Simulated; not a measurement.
# Se3Ga2Cd, a composed functional: a self-consistent calculation at fixed positions

Program: an electronic-structure code (development build), plane waves with its own PAW datasets. The cell is a crystal's, with a point defect. It was generated, and needn't be a real material.

## Input

Lengths are in Å, energies in eV and positions fractional. Keys for the starting density, mixing and convergence are left out.

```yaml
crystal:
  lattice:
    - [0.081875, 5.7986, 0.034474]
    - [5.780733, 0.081875, 0.011937]
    - [2.920153, 2.908033, -5.483879]
  atoms:
    - { symbol: Se, position: [0.385848, 0.36648, 0.733592] }
    - { symbol: Se, position: [0.590469, 0.134493, 0.218572] }
    - { symbol: Se, position: [0.915532, 0.908381, 0.719364] }
    - { symbol: Ga, position: [0.678334, 0.229599, 0.564308] }
    - { symbol: Ga, position: [0.527479, 0.493275, 0.96698] }
    - { symbol: Cd, position: [0.945074, 0.997556, 0.034798] }
kpoints:
  mp_grid: { grid: [4, 4, 3], shift: [0.5, 0.0, 0.5] }
magnetization:
  spin_polarized: false
scf:
  occupations: { method: fermi_dirac, width: 0.0466 }
  lower_state_search: "off"
hamiltonian:
  pseudopotentials: { kind: paw }
  xc:
    exchange: { pbe: { weight: 1.0, kappa: 1.018, mu: 0.2069 } }
    correlation: lyp
basis:
  ecutwfc: 420
```

## Result

- Free energy: -32196.0780 eV per cell, -5366.0130 eV per atom (its zero depends on the PAW datasets)
- Energy extrapolated to zero smearing: -32196.0737 eV per cell
- Valence electrons: 94
- k-points at the start of the run: 24
- Spin: not polarised

Electrons near each atom are the smooth valence density's integral over a sphere (radii in Å: Se 1.40, Ga 1.40, Cd 1.40). The spheres may overlap, only waves up to 11 Å⁻¹ are summed, and the values aren't ionic charges.

| Atom | Electrons |
|---|---|
| Se 1 | 15.44 |
| Se 2 | 15.33 |
| Se 3 | 15.04 |
| Ga 4 | 12.41 |
| Ga 5 | 12.10 |
| Cd 6 | 18.97 |

Long-wave Fourier components of the smooth valence density, as its integral over the cell times exp(-iG·r), in electrons:

| h k l | d, Å | Re | Im |
|---|---|---|---|
| 0 0 1 | 5.507 | 16.3 | 16.9 |
| 1 0 0 | 5.154 | -9.97 | 23.0 |
| 0 1 0 | 5.125 | 19.0 | -24.3 |
| 0 1 1 | 5.109 | 2.15 | -4.70 |
| 1 0 1 | 5.105 | 12.2 | 4.55 |
| 1 1 1 | 4.152 | 2.65 | 8.04 |
| 1 -1 0 | 4.036 | 28.3 | -5.90 |
| 1 1 0 | 3.333 | 34.5 | 42.6 |
| 1 1 2 | 3.297 | 39.9 | -33.3 |
| 1 -1 -1 | 3.264 | 23.3 | -24.0 |
| 1 -1 1 | 3.247 | 26.1 | 33.8 |
| 1 0 -1 | 3.118 | -0.52 | -4.57 |
| 0 1 -1 | 3.104 | 5.94 | 16.1 |
| 0 1 2 | 3.093 | -12.4 | -11.2 |

This state isn't known to be the ground state.
